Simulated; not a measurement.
# TiMnO2, r2SCAN0: a self-consistent calculation at fixed positions

Program: an electronic-structure code (development build), plane waves with its own PAW datasets. The cell is a known structure type with other elements put in, at an estimated volume. It was generated, and needn't be a real material.

## Input

Lengths are in Å, energies in eV and positions fractional. Keys for the starting density, mixing and convergence are left out.

```yaml
crystal:
  lattice:
    - [0.69474, -2.81785, 0.0]
    - [0.69474, -1.323278, -2.487815]
    - [5.367211, 2.81785, 0.0]
  atoms:
    - { symbol: Ti, position: [0.0, 0.0, 0.0], spin: 1.0 }
    - { symbol: Mn, position: [0.0, 0.5, 0.5], spin: 4.5 }
    - { symbol: O, position: [0.222, 0.889, 0.333] }
    - { symbol: O, position: [0.778, 0.111, 0.667] }
kpoints:
  mp_grid: { grid: [5, 4, 2], shift: [0, 0, 0] }
magnetization:
  spin_polarized: true
scf:
  occupations: { method: fermi_dirac }
  lower_state_search: full
hamiltonian:
  pseudopotentials: { kind: paw }
  xc: r2scan0
basis:
  ecutwfc: 500
```

## Result

The hybrid ran on the mesh above. Its free energy and density were then corrected to a 7×7×3 mesh, by adding the change that an r2SCAN run showed between the two meshes.

- Free energy: -7543.5739 eV per cell, -1885.8935 eV per atom (its zero depends on the PAW datasets)
- Valence electrons: 39
- Spin: collinear
- Total spin moment of the cell: about 3.8 μB

Electrons near each atom are the smooth valence density's integral over a sphere (radii in Å: Ti 1.40, Mn 1.40, O 0.95). The spheres may overlap, only waves up to 11 Å⁻¹ are summed, and the values aren't ionic charges. The spin moments are the program's own, from other spheres that don't overlap.

| Atom | Electrons | Spin moment, μB |
|---|---|---|
| Ti 1 | 11.29 | -0.33 |
| Mn 2 | 15.58 | 3.63 |
| O 3 | 5.93 | 0.04 |
| O 4 | 5.93 | 0.04 |

Long-wave Fourier components of the smooth valence density, as its integral over the cell times exp(-iG·r), in electrons:

| h k l | d, Å | Re | Im |
|---|---|---|---|
| 0 0 1 | 5.826 | -8.62 | 0.00 |
| 0 0 2 | 2.913 | 12.8 | 0.00 |
| 0 1 0 | 2.488 | 3.00 | 0.00 |
| 1 0 -1 | 2.488 | 3.00 | 0.00 |
| 1 1 0 | 2.488 | 3.01 | 0.00 |
| 0 1 1 | 2.416 | 16.1 | 0.00 |
| 1 0 0 | 2.416 | 16.1 | 0.00 |
| 1 1 -1 | 2.416 | 16.2 | 0.00 |
| 0 1 -1 | 2.179 | 7.04 | 0.00 |
| 1 0 -2 | 2.179 | 7.05 | 0.00 |
| 1 1 1 | 2.179 | 7.02 | 0.00 |
| 0 1 2 | 2.041 | -8.77 | 0.00 |
| 1 0 1 | 2.041 | -8.77 | 0.00 |
| 1 1 -2 | 2.041 | -8.86 | 0.00 |

This state isn't known to be the ground state. A hybrid can settle in a wrong state on a partly filled d or f shell, so these values are doubtful.
